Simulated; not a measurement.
# Tl2Cl8PdHg2, PBE: a self-consistent calculation at fixed positions

Program: an electronic-structure code (development build), plane waves with its own PAW datasets. The cell is a crystal's, with a point defect. It was generated, and needn't be a real material.

## Input

Lengths are in Å, energies in eV and positions fractional. Keys for the starting density, mixing and convergence are left out.

```yaml
crystal:
  lattice:
    - [5.79871, 3.435082, 0.086289]
    - [5.686013, -3.244831, -0.030654]
    - [3.217309, -0.105916, -9.079536]
  atoms:
    - { symbol: Tl, position: [0.904115, 0.956826, 0.688116] }
    - { symbol: Cl, position: [0.073248, 0.106415, 0.313639] }
    - { symbol: Tl, position: [0.399622, 0.376782, 0.838384] }
    - { symbol: Cl, position: [0.614415, 0.60501, 0.153154] }
    - { symbol: Pd, position: [0.024716, 0.969201, 0.99204] }
    - { symbol: Cl, position: [0.351255, 0.363501, 0.486289] }
    - { symbol: Cl, position: [0.638317, 0.669069, 0.501823] }
    - { symbol: Hg, position: [0.137879, 0.137729, 0.602323] }
    - { symbol: Hg, position: [0.86734, 0.891782, 0.402886] }
    - { symbol: Cl, position: [0.893383, 0.373101, 0.859956] }
    - { symbol: Cl, position: [0.634544, 0.099234, 0.115198] }
    - { symbol: Cl, position: [0.110329, 0.62205, 0.134356] }
    - { symbol: Cl, position: [0.386793, 0.902148, 0.874082] }
kpoints:
  mp_grid: { grid: [3, 3, 2], shift: [0.0, 0.5, 0.5] }
magnetization:
  spin_polarized: false
scf:
  occupations: { method: fermi_dirac, width: 0.0257 }
  lower_state_search: "off"
hamiltonian:
  pseudopotentials: { kind: paw }
  xc: pbe
total_charge: 2
basis:
  ecutwfc: 420
```

## Result

- Free energy: -66136.7274 eV per cell, -5087.4406 eV per atom (its zero depends on the PAW datasets)
- Energy extrapolated to zero smearing: -66136.7077 eV per cell
- Valence electrons: 138
- k-points at the start of the run: 9
- Spin: not polarised

Electrons near each atom are the smooth valence density's integral over a sphere (radii in Å: Tl 1.40, Cl 1.28, Pd 1.40, Hg 1.40). The spheres may overlap, only waves up to 11 Å⁻¹ are summed, and the values aren't ionic charges.

| Atom | Electrons |
|---|---|
| Tl 1 | 11.34 |
| Cl 2 | 6.13 |
| Tl 3 | 11.06 |
| Cl 4 | 5.80 |
| Pd 5 | 17.36 |
| Cl 6 | 6.10 |
| Cl 7 | 6.06 |
| Hg 8 | 18.65 |
| Hg 9 | 18.49 |
| Cl 10 | 6.10 |
| Cl 11 | 6.02 |
| Cl 12 | 6.16 |
| Cl 13 | 6.14 |

Long-wave Fourier components of the smooth valence density, as its integral over the cell times exp(-iG·r), in electrons:

| h k l | d, Å | Re | Im |
|---|---|---|---|
| 0 0 1 | 9.091 | -5.59 | 11.0 |
| 1 0 0 | 5.795 | 32.7 | -1.64 |
| 0 1 0 | 5.576 | 36.6 | -3.35 |
| 1 1 1 | 5.525 | 27.2 | 4.15 |
| 1 1 0 | 5.418 | 19.1 | 8.25 |
| 1 0 1 | 5.247 | 7.20 | -3.67 |
| 0 1 1 | 5.241 | 9.53 | 4.91 |
| 1 0 -1 | 4.592 | -21.7 | -4.03 |
| 0 0 2 | 4.545 | 17.4 | 2.73 |
| 0 1 -1 | 4.381 | -24.3 | -0.36 |
| 1 1 2 | 4.239 | -11.0 | 0.45 |
| 1 1 -1 | 4.097 | 4.13 | -0.77 |
| 0 1 2 | 3.927 | 5.45 | 2.57 |
| 1 0 2 | 3.861 | 1.61 | -6.41 |

This state isn't known to be the ground state.
